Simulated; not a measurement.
# LiZnP, r2SCAN: a self-consistent calculation at fixed positions

Program: an electronic-structure code (development build), plane waves with its own PAW datasets. The cell is strained, with displaced atoms. It was generated, and needn't be a real material.

## Input

Lengths are in Å, energies in eV and positions fractional. Keys for the starting density, mixing and convergence are left out.

```yaml
crystal:
  lattice:
    - [-0.009837, 2.849884, 2.856194]
    - [2.844174, 0.000944, 2.845414]
    - [2.838552, 2.833481, 0.006566]
  atoms:
    - { symbol: Li, position: [0.741197, 0.752657, 0.748042] }
    - { symbol: Zn, position: [0.251526, 0.270882, 0.232464] }
    - { symbol: P, position: [0.957752, 0.023586, 0.007864] }
kpoints:
  mp_grid: { grid: [6, 6, 6], shift: [0.0, 0.0, 0.5] }
magnetization:
  spin_polarized: false
scf:
  occupations: { method: fermi_dirac }
  lower_state_search: "off"
hamiltonian:
  pseudopotentials: { kind: paw }
  xc: r2scan
basis:
  ecutwfc: 500
```

## Result

- Free energy: -4291.8696 eV per cell, -1430.6232 eV per atom (its zero depends on the PAW datasets)
- Energy extrapolated to zero smearing: -4291.8696 eV per cell
- Valence electrons: 20
- k-points at the start of the run: 108
- Spin: not polarised

Electrons near each atom are the smooth valence density's integral over a sphere (radii in Å: Li 1.40, Zn 1.40, P 1.39). The spheres may overlap, only waves up to 11 Å⁻¹ are summed, and the values aren't ionic charges.

| Atom | Electrons |
|---|---|
| Li 1 | 2.99 |
| Zn 2 | 11.36 |
| P 3 | 4.74 |

Long-wave Fourier components of the smooth valence density, as the integral over the cell of the density times exp(-iG·r), in electrons:

| h k l | d, Å | Re | Im |
|---|---|---|---|
| 1 0 0 | 3.299 | 1.97 | -6.30 |
| 1 1 1 | 3.284 | 2.57 | 7.03 |
| 0 1 0 | 3.283 | 1.05 | -7.14 |
| 0 0 1 | 3.274 | 3.13 | -6.93 |
| 1 1 0 | 2.848 | -8.30 | 1.28 |
| 0 1 1 | 2.846 | -8.40 | -0.15 |
| 1 0 1 | 2.841 | -8.36 | -0.58 |
| 2 1 1 | 2.017 | 8.20 | -0.02 |
| 1 -1 0 | 2.016 | 8.13 | 0.99 |
| 1 0 -1 | 2.014 | 8.15 | -0.63 |
| 1 2 1 | 2.012 | 8.10 | -1.01 |
| 1 1 2 | 2.005 | 8.15 | 0.61 |
| 0 1 -1 | 2.005 | 7.97 | -1.61 |
| 2 1 0 | 1.721 | 0.90 | 4.14 |

This state isn't known to be the ground state.
